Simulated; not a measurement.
# TiRb2Cl6, HSE06: a self-consistent calculation at fixed positions

Program: an electronic-structure code (development build), plane waves with its own PAW datasets. The cell is strained, with displaced atoms. It was generated, and needn't be a real material.

## Input

Lengths are in Å, energies in eV and positions fractional. Keys for the starting density, mixing and convergence are left out.

```yaml
crystal:
  lattice:
    - [0.007479, 4.768529, 4.766708]
    - [4.779198, -0.003458, 4.777645]
    - [4.781066, 4.781333, -0.005325]
  atoms:
    - { symbol: Ti, position: [0.994666, 0.993278, 0.999771] }
    - { symbol: Rb, position: [0.255718, 0.241703, 0.251205] }
    - { symbol: Rb, position: [0.719074, 0.769712, 0.757679] }
    - { symbol: Cl, position: [0.748104, 0.237605, 0.24837] }
    - { symbol: Cl, position: [0.231342, 0.771583, 0.243071] }
    - { symbol: Cl, position: [0.24314, 0.752245, 0.754032] }
    - { symbol: Cl, position: [0.774283, 0.227739, 0.762164] }
    - { symbol: Cl, position: [0.227975, 0.244163, 0.76727] }
    - { symbol: Cl, position: [0.779566, 0.759384, 0.245202] }
kpoints:
  mp_grid: { grid: [2, 2, 2], shift: [0, 0, 0] }
magnetization:
  spin_polarized: false
scf:
  occupations: { method: cold, width: 0.1449 }
hamiltonian:
  pseudopotentials: { kind: paw }
  xc: hse06
basis:
  ecutwfc: 420
```

## Result

The hybrid ran on the mesh above. Its free energy and density were then corrected to a 3×3×3 mesh, by adding the change that a PBE run showed between the two meshes.

- Free energy: -15535.9459 eV per cell, -1726.2162 eV per atom (its zero depends on the PAW datasets)
- Valence electrons: 72
- k-points at the start of the run: 8
- Spin: not polarised

Electrons near each atom are the smooth valence density's integral over a sphere (radii in Å: Ti 1.40, Rb 1.40, Cl 1.28). The spheres may overlap, only waves up to 11 Å⁻¹ are summed, and the values aren't ionic charges.

| Atom | Electrons |
|---|---|
| Ti 1 | 11.42 |
| Rb 2 | 7.47 |
| Rb 3 | 7.47 |
| Cl 4 | 6.29 |
| Cl 5 | 6.30 |
| Cl 6 | 6.29 |
| Cl 7 | 6.33 |
| Cl 8 | 6.30 |
| Cl 9 | 6.35 |

Long-wave Fourier components of the smooth valence density, as its integral over the cell times exp(-iG·r), in electrons:

| h k l | d, Å | Re | Im |
|---|---|---|---|
| 0 0 1 | 5.522 | 11.9 | -0.05 |
| 0 1 0 | 5.520 | 13.7 | 0.35 |
| 1 1 1 | 5.514 | 12.8 | 0.53 |
| 1 0 0 | 5.503 | 11.9 | 0.06 |
| 1 0 1 | 4.777 | 7.69 | -0.41 |
| 0 1 1 | 4.776 | 7.47 | 0.26 |
| 1 1 0 | 4.775 | 7.71 | 1.01 |
| 0 1 -1 | 3.383 | 9.28 | 0.19 |
| 1 1 2 | 3.381 | 9.04 | -0.38 |
| 1 2 1 | 3.379 | 9.18 | 0.50 |
| 1 0 -1 | 3.375 | 9.11 | 0.85 |
| 1 -1 0 | 3.374 | 9.06 | 1.11 |
| 2 1 1 | 3.371 | 9.47 | 3.57 |
| 1 0 2 | 2.884 | 5.73 | 0.37 |

This state isn't known to be the ground state.
